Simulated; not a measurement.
# NiV2Se4, a composed functional: a self-consistent calculation at fixed positions

Program: an electronic-structure code (development build), plane waves with its own PAW datasets. The cell is strained, with displaced atoms. It was generated, and needn't be a real material.

## Input

Lengths are in Å, energies in eV and positions fractional. Keys for the starting density, mixing and convergence are left out.

```yaml
crystal:
  lattice:
    - [0.011424, 3.451115, 0.019387]
    - [6.444102, -1.704053, 0.054313]
    - [2.706624, -0.021719, -5.523897]
  atoms:
    - { symbol: Ni, position: [0.978365, 0.93006, 0.049139] }
    - { symbol: V, position: [0.780956, 0.521413, 0.302131] }
    - { symbol: V, position: [0.24703, 0.507537, 0.71983] }
    - { symbol: Se, position: [0.513329, 0.267694, 0.016458] }
    - { symbol: Se, position: [0.314504, 0.727769, 0.958361] }
    - { symbol: Se, position: [0.097438, 0.23219, 0.516342] }
    - { symbol: Se, position: [0.900563, 0.773296, 0.435071] }
kpoints:
  mp_grid: { grid: [5, 3, 3], shift: [0.5, 0.5, 0.0] }
magnetization:
  spin_polarized: false
scf:
  occupations: { method: fermi_dirac }
  lower_state_search: "off"
hamiltonian:
  pseudopotentials: { kind: paw }
  xc: { exchange: { rpbe: 0.54, b88: 0.46 }, correlation: lyp }
basis:
  ecutwfc: 420
```

## Result

- Free energy: -33593.7905 eV per cell, -4799.1129 eV per atom (its zero depends on the PAW datasets)
- Energy extrapolated to zero smearing: -33593.6927 eV per cell
- Valence electrons: 108
- k-points at the start of the run: 23
- Spin: not polarised

Electrons near each atom are the smooth valence density's integral over a sphere (radii in Å: Ni 1.38, V 1.40, Se 1.40). The spheres may overlap, only waves up to 11 Å⁻¹ are summed, and the values aren't ionic charges.

| Atom | Electrons |
|---|---|
| Ni 1 | 18.06 |
| V 2 | 12.73 |
| V 3 | 12.46 |
| Se 4 | 15.21 |
| Se 5 | 15.37 |
| Se 6 | 15.13 |
| Se 7 | 15.64 |

Long-wave Fourier components of the smooth valence density, as its integral over the cell times exp(-iG·r), in electrons:

| h k l | d, Å | Re | Im |
|---|---|---|---|
| 0 1 0 | 5.820 | -7.44 | 8.95 |
| 0 0 1 | 5.550 | 10.6 | -6.55 |
| 0 1 1 | 5.323 | 17.7 | 0.80 |
| 0 1 -1 | 3.358 | 7.00 | 11.1 |
| 1 0 0 | 3.318 | 18.8 | -7.81 |
| 1 -1 0 | 3.299 | 18.5 | -9.48 |
| 0 2 1 | 3.208 | 8.07 | 9.58 |
| 0 1 2 | 3.072 | 9.37 | -9.93 |
| 1 -1 -1 | 3.017 | 13.7 | -0.40 |
| 1 0 1 | 3.000 | 2.77 | -15.9 |
| 0 2 0 | 2.910 | -16.9 | 7.57 |
| 0 0 2 | 2.775 | 33.4 | 2.78 |
| 1 0 -1 | 2.717 | -39.1 | 0.48 |
| 1 -1 1 | 2.684 | -31.2 | -16.6 |

This state isn't known to be the ground state.
